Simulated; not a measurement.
# Cs3AlB, BLYP: a self-consistent calculation at fixed positions

Program: an electronic-structure code (development build), plane waves with its own PAW datasets. The cell is a known structure type with other elements put in, then strained and with its atoms displaced. It was generated, and needn't be a real material.

## Input

Lengths are in Å, energies in eV and positions fractional. Keys for the starting density, mixing and convergence are left out.

```yaml
crystal:
  lattice:
    - [5.650109, 0.029652, -0.067202]
    - [0.029652, 5.527474, 0.032614]
    - [-0.067202, 0.032614, 5.711592]
  atoms:
    - { symbol: Cs, position: [0.000651, 0.450602, 0.485102] }
    - { symbol: Cs, position: [0.512077, 0.004371, 0.482516] }
    - { symbol: Cs, position: [0.489282, 0.511028, 0.997109] }
    - { symbol: Al, position: [0.005659, 0.011031, 0.002838] }
    - { symbol: B, position: [0.483583, 0.510549, 0.509457] }
kpoints:
  mp_grid: { grid: [3, 3, 3], shift: [0.5, 0.5, 0.0] }
magnetization:
  spin_polarized: false
scf:
  occupations: { method: fermi_dirac }
  lower_state_search: "off"
hamiltonian:
  pseudopotentials: { kind: paw }
  xc: blyp
basis:
  ecutwfc: 420
```

## Result

- Free energy: -17758.7209 eV per cell, -3551.7442 eV per atom (its zero depends on the PAW datasets)
- Energy extrapolated to zero smearing: -17758.6067 eV per cell
- Valence electrons: 33
- k-points at the start of the run: 14
- Spin: not polarised

Electrons near each atom are the smooth valence density's integral over a sphere (radii in Å: Cs 1.40, Al 1.40, B 1.15). The spheres may overlap, only waves up to 11 Å⁻¹ are summed, and the values aren't ionic charges.

| Atom | Electrons |
|---|---|
| Cs 1 | 6.73 |
| Cs 2 | 6.74 |
| Cs 3 | 6.74 |
| Al 4 | 1.75 |
| B 5 | 2.44 |

Long-wave Fourier components of the smooth valence density, as its integral over the cell times exp(-iG·r), in electrons:

| h k l | d, Å | Re | Im |
|---|---|---|---|
| 0 0 1 | 5.710 | -6.91 | -1.08 |
| 1 0 0 | 5.649 | -6.93 | -0.30 |
| 0 1 0 | 5.527 | -6.58 | -1.62 |
| 1 0 -1 | 4.064 | -1.49 | -0.35 |
| 0 1 1 | 3.995 | -1.75 | 1.34 |
| 1 1 0 | 3.972 | -1.08 | -0.98 |
| 1 0 1 | 3.969 | -1.35 | -0.62 |
| 0 1 -1 | 3.948 | -1.42 | 1.94 |
| 1 -1 0 | 3.929 | -1.16 | 2.62 |
| 1 -1 -1 | 3.275 | 9.27 | -1.82 |
| 1 1 -1 | 3.273 | 9.39 | -0.28 |
| 1 1 1 | 3.248 | 9.15 | 1.35 |
| 1 -1 1 | 3.200 | 9.06 | -0.17 |
| 0 0 2 | 2.855 | 9.49 | 1.01 |

This state isn't known to be the ground state.
